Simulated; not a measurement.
# TaCuN2Li, r2SCAN0: a self-consistent calculation at fixed positions

Program: an electronic-structure code (development build), plane waves with its own PAW datasets. The cell is a crystal's, with a point defect. It was generated, and needn't be a real material.

## Input

Lengths are in Å, energies in eV and positions fractional. Keys for the starting density, mixing and convergence are left out.

```yaml
crystal:
  lattice:
    - [3.455419, -0.033123, -0.015617]
    - [-1.756395, 2.958687, -0.002165]
    - [-0.009824, -1.98276, 6.353982]
  atoms:
    - { symbol: Ta, position: [0.498271, 0.99759, 0.488722], spin: 0.0 }
    - { symbol: Cu, position: [0.972457, 0.015446, 0.001969], spin: 1.0 }
    - { symbol: "N", position: [0.124827, 0.239185, 0.360203], spin: 0.0 }
    - { symbol: "N", position: [0.873336, 0.763835, 0.649882], spin: 0.0 }
    - { symbol: Li, position: [0.391776, 0.520788, 0.81572], spin: 0.0 }
kpoints:
  mp_grid: { grid: [4, 4, 2], shift: [0, 0, 0] }
magnetization:
  spin_polarized: true
scf:
  occupations: { method: fermi_dirac }
hamiltonian:
  pseudopotentials: { kind: paw }
  xc: r2scan0
basis:
  ecutwfc: 500
```

## Result

The hybrid ran on the mesh above. Its free energy and density were then corrected to a 6×6×3 mesh, by adding the change that an r2SCAN run showed between the two meshes.

- Free energy: -17543.6340 eV per cell, -3508.7268 eV per atom (its zero depends on the PAW datasets)
- Valence electrons: 45
- k-points at the start of the run: 20
- Spin: collinear
- Total spin moment of the cell: about 0.4 μB

Electrons near each atom are the smooth valence density's integral over a sphere (radii in Å: Ta 1.40, Cu 1.40, N 1.02, Li 1.40). The spheres may overlap, only waves up to 11 Å⁻¹ are summed, and the values aren't ionic charges. The spin moments are the program's own, from other spheres that don't overlap.

| Atom | Electrons | Spin moment, μB |
|---|---|---|
| Ta 1 | 11.16 | 0.06 |
| Cu 2 | 18.31 | 0.06 |
| N 3 | 4.96 | 0.02 |
| N 4 | 4.94 | 0.02 |
| Li 5 | 3.85 | 0.01 |

Long-wave Fourier components of the smooth valence density, as its integral over the cell times exp(-iG·r), in electrons:

| h k l | d, Å | Re | Im |
|---|---|---|---|
| 0 0 1 | 6.347 | 2.37 | 1.55 |
| 0 0 2 | 3.174 | 18.6 | 2.14 |
| 1 -1 0 | 2.970 | 14.3 | 5.31 |
| 1 0 0 | 2.914 | 11.4 | 1.34 |
| 0 1 -1 | 2.910 | 12.7 | 0.99 |
| 1 -1 1 | 2.862 | 19.4 | 5.75 |
| 1 0 -1 | 2.831 | 19.2 | 3.17 |
| 0 1 0 | 2.805 | 18.7 | -1.06 |
| 1 -1 -1 | 2.546 | 13.9 | 2.47 |
| 0 1 -2 | 2.510 | 13.9 | -0.89 |
| 1 0 1 | 2.498 | 12.9 | 1.11 |
| 1 -1 2 | 2.354 | 1.82 | 2.82 |
| 1 0 -2 | 2.347 | 3.58 | 4.35 |
| 0 1 1 | 2.320 | 3.00 | -2.91 |

A later search on this cell and these settings reached a state 4.3 meV per atom lower, so the state above isn't the ground state.
